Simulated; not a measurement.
# Cl8Ho4Zn2, r2SCAN: a self-consistent calculation at fixed positions

Program: an electronic-structure code (development build), plane waves with its own PAW datasets. The cell is a known structure type with other elements put in, then strained and with its atoms displaced. It was generated, and needn't be a real material.

## Input

Lengths are in Å, energies in eV and positions fractional. Keys for the starting density, mixing and convergence are left out.

```yaml
crystal:
  lattice:
    - [0.273056, 5.409519, 5.485298]
    - [5.596563, 0.004072, 5.754282]
    - [5.505187, 5.587126, 0.095448]
  atoms:
    - { symbol: Cl, position: [0.255439, 0.258627, 0.251141] }
    - { symbol: Cl, position: [0.258922, 0.747614, 0.740151] }
    - { symbol: Cl, position: [0.257151, 0.256559, 0.741866] }
    - { symbol: Cl, position: [0.749614, 0.259397, 0.745752] }
    - { symbol: Cl, position: [0.735665, 0.256347, 0.251634] }
    - { symbol: Cl, position: [0.751849, 0.74708, 0.745428] }
    - { symbol: Cl, position: [0.25965, 0.739798, 0.250756] }
    - { symbol: Cl, position: [0.747683, 0.744003, 0.263498] }
    - { symbol: Ho, position: [0.498955, 0.496047, 0.50741] }
    - { symbol: Ho, position: [0.006839, 0.50033, 0.495127] }
    - { symbol: Ho, position: [0.498936, 0.501408, 0.993584] }
    - { symbol: Ho, position: [0.500297, 0.001757, 0.493176] }
    - { symbol: Zn, position: [0.12647, 0.126673, 0.126334] }
    - { symbol: Zn, position: [0.875692, 0.877062, 0.870333] }
kpoints:
  mp_grid: { grid: [3, 3, 3], shift: [0.5, 0.5, 0.5] }
magnetization:
  spin_polarized: false
scf:
  occupations: { method: cold, width: 0.226 }
  lower_state_search: standard
hamiltonian:
  pseudopotentials: { kind: paw }
  xc: r2scan
basis:
  ecutwfc: 500
```

## Result

- Free energy: -60652.9690 eV per cell, -4332.3549 eV per atom (its zero depends on the PAW datasets)
- Energy extrapolated to zero smearing: -60652.7337 eV per cell
- Valence electrons: 164
- k-points at the start of the run: 14
- Spin: not polarised

Electrons near each atom are the smooth valence density's integral over a sphere (radii in Å: Cl 1.28, Ho 1.40, Zn 1.40). The spheres may overlap, only waves up to 11 Å⁻¹ are summed, and the values aren't ionic charges.

| Atom | Electrons |
|---|---|
| Cl 1 | 6.36 |
| Cl 2 | 6.38 |
| Cl 3 | 6.35 |
| Cl 4 | 6.34 |
| Cl 5 | 6.36 |
| Cl 6 | 6.33 |
| Cl 7 | 6.33 |
| Cl 8 | 6.35 |
| Ho 9 | 19.08 |
| Ho 10 | 19.09 |
| Ho 11 | 19.07 |
| Ho 12 | 19.05 |
| Zn 13 | 11.26 |
| Zn 14 | 11.29 |

Long-wave Fourier components of the smooth valence density, as its integral over the cell times exp(-iG·r), in electrons:

| h k l | d, Å | Re | Im |
|---|---|---|---|
| 1 1 1 | 6.485 | 22.6 | 1.38 |
| 0 1 0 | 6.473 | -23.8 | -0.64 |
| 0 0 1 | 6.334 | -23.7 | 0.38 |
| 1 0 0 | 6.065 | -23.3 | -1.09 |
| 1 1 0 | 5.561 | -0.06 | 1.97 |
| 1 0 1 | 5.492 | -0.64 | -0.15 |
| 0 1 1 | 5.403 | -0.25 | -1.16 |
| 1 2 1 | 4.012 | -19.6 | 0.22 |
| 0 1 -1 | 3.974 | 19.5 | 1.16 |
| 1 1 2 | 3.921 | -19.5 | -2.33 |
| 2 1 1 | 3.844 | -19.3 | -1.10 |
| 1 -1 0 | 3.786 | 19.2 | 0.41 |
| 1 0 -1 | 3.751 | 19.2 | 0.90 |
| 1 2 0 | 3.425 | -41.3 | -0.68 |

This state isn't known to be the ground state.
